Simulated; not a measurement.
# Mg4Se6, PBE: a self-consistent calculation at fixed positions

Program: an electronic-structure code (development build), plane waves with its own PAW datasets. The cell is a known structure type with other elements put in, at an estimated volume. It was generated, and needn't be a real material.

## Input

Lengths are in Å, energies in eV and positions fractional. Keys for the starting density, mixing and convergence are left out.

```yaml
crystal:
  lattice:
    - [0.0, 6.684773, 0.0]
    - [5.805143, -3.342386, 0.0]
    - [3.798582, 0.0, -6.279631]
  atoms:
    - { symbol: Mg, position: [0.44447, 0.08426, 0.87488] }
    - { symbol: Mg, position: [0.63979, 0.08426, 0.37488] }
    - { symbol: Mg, position: [0.13232, 0.40052, 0.88441] }
    - { symbol: Mg, position: [0.2682, 0.40052, 0.38441] }
    - { symbol: Se, position: [0.0811, 0.99, 0.0162] }
    - { symbol: Se, position: [0.9089, 0.99, 0.5162] }
    - { symbol: Se, position: [0.2453, 0.6756, 0.5001] }
    - { symbol: Se, position: [0.4303, 0.6756, 0.0001] }
    - { symbol: Se, position: [0.7581, 0.3482, 0.9916] }
    - { symbol: Se, position: [0.5901, 0.3482, 0.4916] }
kpoints:
  mp_grid: { grid: [3, 4, 3], shift: [0.0, 0.5, 0.5] }
magnetization:
  spin_polarized: false
scf:
  occupations: { method: fermi_dirac }
  lower_state_search: "off"
hamiltonian:
  pseudopotentials: { kind: paw }
  xc: pbe
basis:
  ecutwfc: 420
```

## Result

- Free energy: -40512.9780 eV per cell, -4051.2978 eV per atom (its zero depends on the PAW datasets)
- Energy extrapolated to zero smearing: -40512.7899 eV per cell
- Valence electrons: 136
- k-points at the start of the run: 18
- Spin: not polarised

Electrons near each atom are the smooth valence density's integral over a sphere (radii in Å: Mg 1.40, Se 1.40). The spheres may overlap, only waves up to 11 Å⁻¹ are summed, and the values aren't ionic charges.

| Atom | Electrons |
|---|---|
| Mg 1 | 9.45 |
| Mg 2 | 9.45 |
| Mg 3 | 9.45 |
| Mg 4 | 9.45 |
| Se 5 | 14.98 |
| Se 6 | 14.98 |
| Se 7 | 15.09 |
| Se 8 | 15.09 |
| Se 9 | 15.08 |
| Se 10 | 15.08 |

Long-wave Fourier components of the smooth valence density, as its integral over the cell times exp(-iG·r), in electrons:

| h k l | d, Å | Re | Im |
|---|---|---|---|
| 1 0 0 | 5.546 | -8.27 | -8.99 |
| 1 -1 0 | 5.546 | -8.27 | 8.99 |
| 0 1 0 | 4.967 | -0.05 | -14.6 |
| 1 0 1 | 4.922 | 6.52 | -1.58 |
| 1 -1 -1 | 4.922 | -6.52 | -1.58 |
| 1 0 -1 | 3.665 | -0.43 | -7.33 |
| 1 -1 1 | 3.665 | 0.43 | -7.33 |
| 0 1 2 | 3.637 | 16.4 | -3.05 |
| 1 1 1 | 3.349 | -1.70 | -51.2 |
| 1 -2 -1 | 3.349 | 1.70 | -51.2 |
| 2 -1 0 | 3.342 | 46.5 | 0.00 |
| 1 0 2 | 3.150 | 8.31 | -12.0 |
| 1 -1 -2 | 3.150 | 8.31 | 12.0 |
| 0 0 2 | 3.140 | 68.5 | 26.6 |

This state isn't known to be the ground state.
